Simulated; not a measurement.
# Cs2H2Ag2Al2, PBE with spin-orbit coupling: a self-consistent calculation at fixed positions

Program: an electronic-structure code (development build), plane waves with its own PAW datasets. The cell is a known structure type with other elements put in, at an estimated volume. It was generated, and needn't be a real material.

## Input

Lengths are in Å, energies in eV and positions fractional. Keys for the starting density, mixing and convergence are left out.

```yaml
crystal:
  lattice:
    - [4.132176, 0.0, 0.0]
    - [2.066088, -6.697722, 0.0]
    - [0.0, 0.0, -6.533216]
  atoms:
    - { symbol: Cs, position: [0.39647, 0.20706, 0.25] }
    - { symbol: Cs, position: [0.60353, 0.79294, 0.75] }
    - { symbol: H, position: [0.29755, 0.4049, 0.75] }
    - { symbol: H, position: [0.70245, 0.5951, 0.25] }
    - { symbol: Ag, position: [0.88317, 0.23366, 0.75] }
    - { symbol: Ag, position: [0.11683, 0.76634, 0.25] }
    - { symbol: Al, position: [0.0, 0.0, 0.5] }
    - { symbol: Al, position: [0.0, 0.0, 0.0] }
kpoints:
  mp_grid: { grid: [5, 3, 3], shift: [0.0, 0.0, 0.0] }
magnetization:
  noncollinear: true
  spin_orbit: true
scf:
  occupations: { method: fermi_dirac }
hamiltonian:
  pseudopotentials: { kind: paw_fr }
  xc: pbe
basis:
  ecutwfc: 420
```

## Result

- Free energy: -27634.8414 eV per cell, -3454.3552 eV per atom (its zero depends on the PAW datasets)
- Energy extrapolated to zero smearing: -27634.7929 eV per cell
- Valence electrons: 64
- k-points at the start of the run: 16
- Spin: spinor wavefunctions, with every site's spin moment under 0.01 μB

Electrons near each atom are the smooth valence density's integral over a sphere (radii in Å: Cs 1.40, H 0.66, Ag 1.40, Al 1.40). The spheres may overlap, only waves up to 11 Å⁻¹ are summed, and the values aren't ionic charges.

| Atom | Electrons |
|---|---|
| Cs 1 | 6.77 |
| Cs 2 | 6.77 |
| H 3 | 0.54 |
| H 4 | 0.54 |
| Ag 5 | 18.25 |
| Ag 6 | 18.25 |
| Al 7 | 2.53 |
| Al 8 | 2.53 |

Long-wave Fourier components of the smooth valence density, as its integral over the cell times exp(-iG·r), in electrons:

| h k l | d, Å | Re | Im |
|---|---|---|---|
| 0 1 0 | 6.698 | 10.0 | 0.00 |
| 0 1 1 | 4.677 | 22.1 | 0.00 |
| 0 1 -1 | 4.677 | -22.1 | 0.00 |
| 1 0 0 | 3.949 | 16.7 | 0.00 |
| 1 1 0 | 3.949 | 16.7 | 0.00 |
| 1 0 1 | 3.379 | -21.1 | 0.00 |
| 1 0 -1 | 3.379 | 21.1 | 0.00 |
| 1 1 1 | 3.379 | 21.1 | 0.00 |
| 1 1 -1 | 3.379 | -21.1 | 0.00 |
| 0 2 0 | 3.349 | -30.8 | 0.00 |
| 0 0 2 | 3.267 | -33.6 | 0.00 |
| 1 2 0 | 3.033 | -10.3 | 0.00 |
| 1 -1 0 | 3.033 | -10.3 | 0.00 |
| 0 2 1 | 2.980 | 1.18 | 0.00 |

This state isn't known to be the ground state.
